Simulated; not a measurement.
# Ni6Ta2, PBE with spin-orbit coupling: a self-consistent calculation at fixed positions

Program: an electronic-structure code (development build), plane waves with its own PAW datasets. The cell is a known structure type with other elements put in, then strained and with its atoms displaced. It was generated, and needn't be a real material.

## Input

Lengths are in Å, energies in eV and positions fractional. Keys for the starting density, mixing and convergence are left out.

```yaml
crystal:
  lattice:
    - [5.147434, -0.003272, 0.004991]
    - [-0.002694, 4.230233, 0.003777]
    - [0.004393, 0.004037, 4.516121]
  atoms:
    - { symbol: Ni, position: [0.012626, 0.509317, 0.364131] }
    - { symbol: Ni, position: [0.485016, 0.014, 0.641636] }
    - { symbol: Ni, position: [0.26844, 0.967024, 0.184055] }
    - { symbol: Ni, position: [0.782035, 0.939789, 0.159698] }
    - { symbol: Ni, position: [0.673707, 0.530885, 0.912266] }
    - { symbol: Ni, position: [0.246968, 0.460155, 0.887481] }
    - { symbol: Ta, position: [0.986315, 0.993865, 0.673638] }
    - { symbol: Ta, position: [0.532332, 0.473871, 0.389977] }
kpoints:
  mp_grid: { grid: [4, 4, 4], shift: [0.5, 0.0, 0.0] }
magnetization:
  noncollinear: true
  spin_orbit: true
scf:
  occupations: { method: fermi_dirac, width: 0.0883 }
hamiltonian:
  pseudopotentials: { kind: paw_fr }
  xc: pbe
basis:
  ecutwfc: 420
```

## Result

- Free energy: -54950.5812 eV per cell, -6868.8227 eV per atom (its zero depends on the PAW datasets)
- Energy extrapolated to zero smearing: -54950.5149 eV per cell
- Valence electrons: 134
- k-points at the start of the run: 32
- Spin: spinor wavefunctions, with every site's spin moment under 0.01 μB

Electrons near each atom are the smooth valence density's integral over a sphere (radii in Å: Ni 1.38, Ta 1.40). The spheres may overlap, only waves up to 11 Å⁻¹ are summed, and the values aren't ionic charges.

| Atom | Electrons |
|---|---|
| Ni 1 | 18.05 |
| Ni 2 | 18.23 |
| Ni 3 | 17.99 |
| Ni 4 | 18.22 |
| Ni 5 | 18.34 |
| Ni 6 | 18.01 |
| Ta 7 | 11.38 |
| Ta 8 | 11.63 |

Long-wave Fourier components of the smooth valence density, as its integral over the cell times exp(-iG·r), in electrons:

| h k l | d, Å | Re | Im |
|---|---|---|---|
| 1 0 0 | 5.147 | -5.63 | -1.98 |
| 0 0 1 | 4.516 | 8.38 | -6.55 |
| 0 1 0 | 4.230 | -0.59 | 6.48 |
| 1 0 1 | 3.398 | -0.70 | -13.0 |
| 1 0 -1 | 3.392 | -4.83 | 16.8 |
| 1 -1 0 | 3.270 | 1.21 | -3.42 |
| 1 1 0 | 3.266 | -14.9 | 2.37 |
| 0 1 1 | 3.090 | 1.41 | -3.17 |
| 0 1 -1 | 3.085 | -15.3 | 12.2 |
| 1 1 1 | 2.650 | 7.23 | 0.72 |
| 1 -1 -1 | 2.649 | 25.3 | -0.80 |
| 1 -1 1 | 2.648 | 16.4 | 9.88 |
| 1 1 -1 | 2.643 | 11.3 | -2.13 |
| 2 0 0 | 2.574 | -8.52 | -3.77 |

This state isn't known to be the ground state.
